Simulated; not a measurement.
# Cr2Na2S4, r2SCAN +U: a self-consistent calculation at fixed positions

Program: an electronic-structure code (development build), plane waves with its own PAW datasets. The cell matches entry 1527169 of the Crystallography Open Database, at 1.015 times its volume per atom.

## Input

Lengths are in Å, energies in eV and positions fractional. Keys for the starting density, mixing and convergence are left out.

```yaml
crystal:
  lattice:
    - [6.90371788, 0.0, 0.0]
    - [11.98161843, 6.8619338, 0.0]
    - [5.99080922, 1.5940353, 3.03818857]
  atoms:
    - { symbol: Cr, position: [0.0, 0.0, 0.0] }
    - { symbol: Cr, position: [0.0, 0.5, 0.0] }
    - { symbol: Na, position: [0.5, 0.25, 0.5] }
    - { symbol: Na, position: [0.5, 0.75, 0.5] }
    - { symbol: S, position: [0.264, 0.132, 0.264] }
    - { symbol: S, position: [0.264, 0.632, 0.264] }
    - { symbol: S, position: [0.736, 0.368, 0.736] }
    - { symbol: S, position: [0.736, 0.868, 0.736] }
kpoints:
  mp_grid: { grid: [6, 3, 6], shift: [0.5, 0.0, 0.5] }
magnetization:
  spin_polarized: true
scf:
  occupations: { method: fermi_dirac }
hamiltonian:
  pseudopotentials: { kind: paw }
  xc: r2scan
  hubbard:
    projectors: all-electron-ortho-atomic
    sites: [{ species: Cr, l: d, u_eff: 1.1 }]
basis:
  ecutwfc: 500
```

## Result

- Free energy: -13374.7413 eV per cell, -1671.8427 eV per atom (its zero depends on the PAW datasets)
- Energy extrapolated to zero smearing: -13374.7412 eV per cell
- Valence electrons: 70
- k-points at the start of the run: 33
- Spin: collinear
- Total spin moment of the cell: about 6.0 μB

Electrons near each atom are the smooth valence density's integral over a sphere (radii in Å: Cr 1.40, Na 1.40, S 1.32). The spheres may overlap, only waves up to 11 Å⁻¹ are summed, and the values aren't ionic charges. The spin moments are the program's own, from other spheres that don't overlap.

| Atom | Electrons | Spin moment, μB |
|---|---|---|
| Cr 1 | 13.18 | 2.92 |
| Cr 2 | 13.18 | 2.92 |
| Na 3 | 8.32 | 0.00 |
| Na 4 | 8.32 | 0.00 |
| S 5 | 5.44 | -0.10 |
| S 6 | 5.44 | -0.10 |
| S 7 | 5.44 | -0.10 |
| S 8 | 5.44 | -0.10 |

Long-wave Fourier components of the smooth valence density, as its integral over the cell times exp(-iG·r), in electrons:

| h k l | d, Å | Re | Im |
|---|---|---|---|
| 1 2 1 | 6.592 | 14.1 | 0.00 |
| 2 4 2 | 3.296 | 22.7 | 0.00 |
| 0 0 1 | 3.038 | 4.43 | 0.00 |
| 1 0 0 | 3.038 | 4.43 | 0.00 |
| 0 2 0 | 3.038 | 4.43 | 0.00 |
| 1 2 0 | 2.936 | 21.4 | 0.00 |
| 0 2 1 | 2.936 | 21.4 | 0.00 |
| 1 0 1 | 2.936 | 21.4 | 0.00 |
| 1 2 2 | 2.611 | 36.9 | 0.00 |
| 2 2 1 | 2.611 | 36.9 | 0.00 |
| 1 4 1 | 2.611 | 36.9 | 0.00 |
| 2 4 1 | 2.428 | 1.04 | 0.00 |
| 1 4 2 | 2.428 | 1.04 | 0.00 |
| 2 2 2 | 2.428 | 1.04 | 0.00 |

This state isn't known to be the ground state.
